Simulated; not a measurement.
# Cl6Sc2Rb2, PBE: a self-consistent calculation at fixed positions

Program: an electronic-structure code (development build), plane waves with its own PAW datasets. The cell is a known structure type with other elements put in, at an estimated volume. It was generated, and needn't be a real material.

## Input

Lengths are in Å, energies in eV and positions fractional. Keys for the starting density, mixing and convergence are left out.

```yaml
crystal:
  lattice:
    - [7.31243, 0.0, 0.0]
    - [-3.656215, 6.332753, 0.0]
    - [0.0, 0.0, 6.0141]
  atoms:
    - { symbol: Cl, position: [0.1611, 0.8389, 0.25] }
    - { symbol: Cl, position: [0.3222, 0.1611, 0.75] }
    - { symbol: Cl, position: [0.1611, 0.3222, 0.25] }
    - { symbol: Cl, position: [0.8389, 0.1611, 0.75] }
    - { symbol: Cl, position: [0.6778, 0.8389, 0.25] }
    - { symbol: Cl, position: [0.8389, 0.6778, 0.75] }
    - { symbol: Sc, position: [0.0, 0.0, 0.0] }
    - { symbol: Sc, position: [0.0, 0.0, 0.5] }
    - { symbol: Rb, position: [0.3333, 0.6667, 0.75] }
    - { symbol: Rb, position: [0.6666, 0.3333, 0.25] }
kpoints:
  mp_grid: { grid: [3, 3, 3], shift: [0.0, 0.0, 0.5] }
magnetization:
  spin_polarized: false
scf:
  occupations: { method: fermi_dirac, width: 0.0203 }
  lower_state_search: "off"
hamiltonian:
  pseudopotentials: { kind: paw }
  xc: pbe
basis:
  ecutwfc: 420
```

## Result

- Free energy: -17302.7003 eV per cell, -1730.2700 eV per atom (its zero depends on the PAW datasets)
- Energy extrapolated to zero smearing: -17302.6936 eV per cell
- Valence electrons: 82
- k-points at the start of the run: 8
- Spin: not polarised

Electrons near each atom are the smooth valence density's integral over a sphere (radii in Å: Cl 1.28, Sc 1.40, Rb 1.40). The spheres may overlap, only waves up to 11 Å⁻¹ are summed, and the values aren't ionic charges.

| Atom | Electrons |
|---|---|
| Cl 1 | 6.27 |
| Cl 2 | 6.27 |
| Cl 3 | 6.27 |
| Cl 4 | 6.27 |
| Cl 5 | 6.27 |
| Cl 6 | 6.27 |
| Sc 7 | 9.78 |
| Sc 8 | 9.78 |
| Rb 9 | 7.43 |
| Rb 10 | 7.43 |

Long-wave Fourier components of the smooth valence density, as its integral over the cell times exp(-iG·r), in electrons:

| h k l | d, Å | Re | Im |
|---|---|---|---|
| 0 1 0 | 6.333 | 19.2 | 0.00 |
| 1 0 0 | 6.333 | 19.1 | 0.00 |
| 1 -1 0 | 6.333 | 19.1 | 0.00 |
| 0 1 1 | 4.361 | -2.06 | 0.00 |
| 0 1 -1 | 4.361 | 2.06 | 0.00 |
| 1 0 1 | 4.361 | 2.06 | 0.00 |
| 1 0 -1 | 4.361 | -2.06 | 0.00 |
| 1 -1 1 | 4.361 | -2.06 | 0.00 |
| 1 -1 -1 | 4.361 | 2.06 | 0.00 |
| 1 1 0 | 3.656 | 16.2 | 0.00 |
| 1 -2 0 | 3.656 | 16.2 | 0.00 |
| 2 -1 0 | 3.656 | 16.2 | 0.01 |
| 0 2 0 | 3.166 | -2.35 | 0.00 |
| 2 0 0 | 3.166 | -2.35 | 0.00 |

This state isn't known to be the ground state.
